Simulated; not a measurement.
# K2NiO2, PBE: a self-consistent calculation at fixed positions

Program: an electronic-structure code (development build), plane waves with its own PAW datasets. The cell matches entry 1530497 of the Crystallography Open Database, at 1.019 times its volume per atom.

## Input

Lengths are in Å, energies in eV and positions fractional. Keys for the starting density, mixing and convergence are left out.

```yaml
crystal:
  lattice:
    - [0.0, 3.97749, 0.0]
    - [3.97749, 0.0, 0.0]
    - [1.988745, 1.988745, -6.459296]
  atoms:
    - { symbol: K, position: [0.6574, 0.6574, 0.6852] }
    - { symbol: K, position: [0.3426, 0.3426, 0.3148] }
    - { symbol: Ni, position: [0.0, 0.0, 0.0] }
    - { symbol: O, position: [0.8686, 0.8686, 0.2628] }
    - { symbol: O, position: [0.1314, 0.1314, 0.7372] }
kpoints:
  mp_grid: { grid: [5, 5, 3], shift: [0.5, 0.5, 0.0] }
magnetization:
  spin_polarized: false
scf:
  occupations: { method: gaussian, width: 0.2321 }
  lower_state_search: "off"
hamiltonian:
  pseudopotentials: { kind: paw }
  xc: pbe
basis:
  ecutwfc: 420
```

## Result

- Free energy: -10050.5144 eV per cell, -2010.1029 eV per atom (its zero depends on the PAW datasets)
- Energy extrapolated to zero smearing: -10050.3955 eV per cell
- Valence electrons: 48
- k-points at the start of the run: 24
- Spin: not polarised

Electrons near each atom are the smooth valence density's integral over a sphere (radii in Å: K 1.40, Ni 1.38, O 0.95). The spheres may overlap, only waves up to 11 Å⁻¹ are summed, and the values aren't ionic charges.

| Atom | Electrons |
|---|---|
| K 1 | 7.85 |
| K 2 | 7.85 |
| Ni 3 | 18.62 |
| O 4 | 5.62 |
| O 5 | 5.62 |

Long-wave Fourier components of the smooth valence density, as its integral over the cell times exp(-iG·r), in electrons:

| h k l | d, Å | Re | Im |
|---|---|---|---|
| 0 0 1 | 6.459 | 9.80 | 0.00 |
| 0 1 0 | 3.801 | 15.1 | 0.00 |
| 0 1 1 | 3.801 | 15.1 | 0.00 |
| 1 0 0 | 3.801 | 15.1 | 0.00 |
| 1 0 1 | 3.801 | 15.1 | 0.00 |
| 0 0 2 | 3.230 | -2.78 | 0.00 |
| 0 1 2 | 2.922 | 16.1 | 0.00 |
| 0 1 -1 | 2.922 | 16.1 | 0.00 |
| 1 0 2 | 2.922 | 16.1 | 0.00 |
| 1 0 -1 | 2.922 | 16.1 | 0.00 |
| 1 1 1 | 2.812 | 31.1 | 0.00 |
| 1 -1 0 | 2.812 | 31.1 | 0.00 |
| 1 1 0 | 2.579 | 8.23 | 0.00 |
| 1 1 2 | 2.579 | 8.23 | 0.00 |

This state isn't known to be the ground state.
